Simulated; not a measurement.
# BiO5, r2SCAN with spin-orbit coupling: a self-consistent calculation at fixed positions

Program: an electronic-structure code (development build), plane waves with its own PAW datasets. The cell is a known structure type with other elements put in, then strained and with its atoms displaced. It was generated, and needn't be a real material.

## Input

Lengths are in Å, energies in eV and positions fractional. Keys for the starting density, mixing and convergence are left out.

```yaml
crystal:
  lattice:
    - [0.003038, -0.003118, 4.050081]
    - [3.103242, -3.078918, 2.029734]
    - [3.088538, 3.067252, -2.025102]
  atoms:
    - { symbol: Bi, position: [0.981097, 0.036592, 0.976637] }
    - { symbol: O, position: [0.521416, 0.023376, 0.014201] }
    - { symbol: O, position: [0.066304, 0.207309, 0.356079] }
    - { symbol: O, position: [0.278481, 0.624452, 0.159592] }
    - { symbol: O, position: [0.809013, 0.829931, 0.549633] }
    - { symbol: O, position: [0.683126, 0.402469, 0.811783] }
kpoints:
  mp_grid: { grid: [5, 4, 4], shift: [0.5, 0.5, 0.5] }
magnetization:
  noncollinear: true
  spin_orbit: true
scf:
  occupations: { method: fermi_dirac }
hamiltonian:
  pseudopotentials: { kind: paw_fr }
  xc: r2scan
basis:
  ecutwfc: 500
```

## Result

- Free energy: -15197.2814 eV per cell, -2532.8802 eV per atom (its zero depends on the PAW datasets)
- Energy extrapolated to zero smearing: -15197.0930 eV per cell
- Valence electrons: 45
- k-points at the start of the run: 40
- Spin: spinor wavefunctions, with every site's spin moment under 0.01 μB

Electrons near each atom are the smooth valence density's integral over a sphere (radii in Å: Bi 1.40, O 0.95). The spheres may overlap, only waves up to 11 Å⁻¹ are summed, and the values aren't ionic charges.

| Atom | Electrons |
|---|---|
| Bi 1 | 14.27 |
| O 2 | 5.62 |
| O 3 | 5.52 |
| O 4 | 5.37 |
| O 5 | 5.28 |
| O 6 | 5.62 |

Long-wave Fourier components of the smooth valence density, as its integral over the cell times exp(-iG·r), in electrons:

| h k l | d, Å | Re | Im |
|---|---|---|---|
| 0 1 0 | 4.369 | 11.2 | -2.99 |
| 0 0 1 | 4.353 | 12.1 | -0.98 |
| 1 1 0 | 3.392 | 8.25 | -0.46 |
| 1 0 -1 | 3.387 | 9.18 | 0.17 |
| 1 1 -1 | 3.384 | 10.8 | -1.47 |
| 1 0 0 | 3.379 | 7.13 | 3.81 |
| 0 1 1 | 3.096 | 6.97 | -3.04 |
| 0 1 -1 | 3.071 | 5.60 | -2.44 |
| 1 2 0 | 2.288 | -11.5 | -1.15 |
| 1 -1 -1 | 2.284 | -11.3 | -1.43 |
| 1 1 1 | 2.282 | 7.05 | 1.57 |
| 1 2 -1 | 2.280 | 3.07 | -1.60 |
| 1 0 -2 | 2.280 | 5.48 | -1.04 |
| 1 -1 0 | 2.276 | 4.60 | 4.32 |

A later search on this cell and these settings reached a lower state, so the state above isn't the ground state.
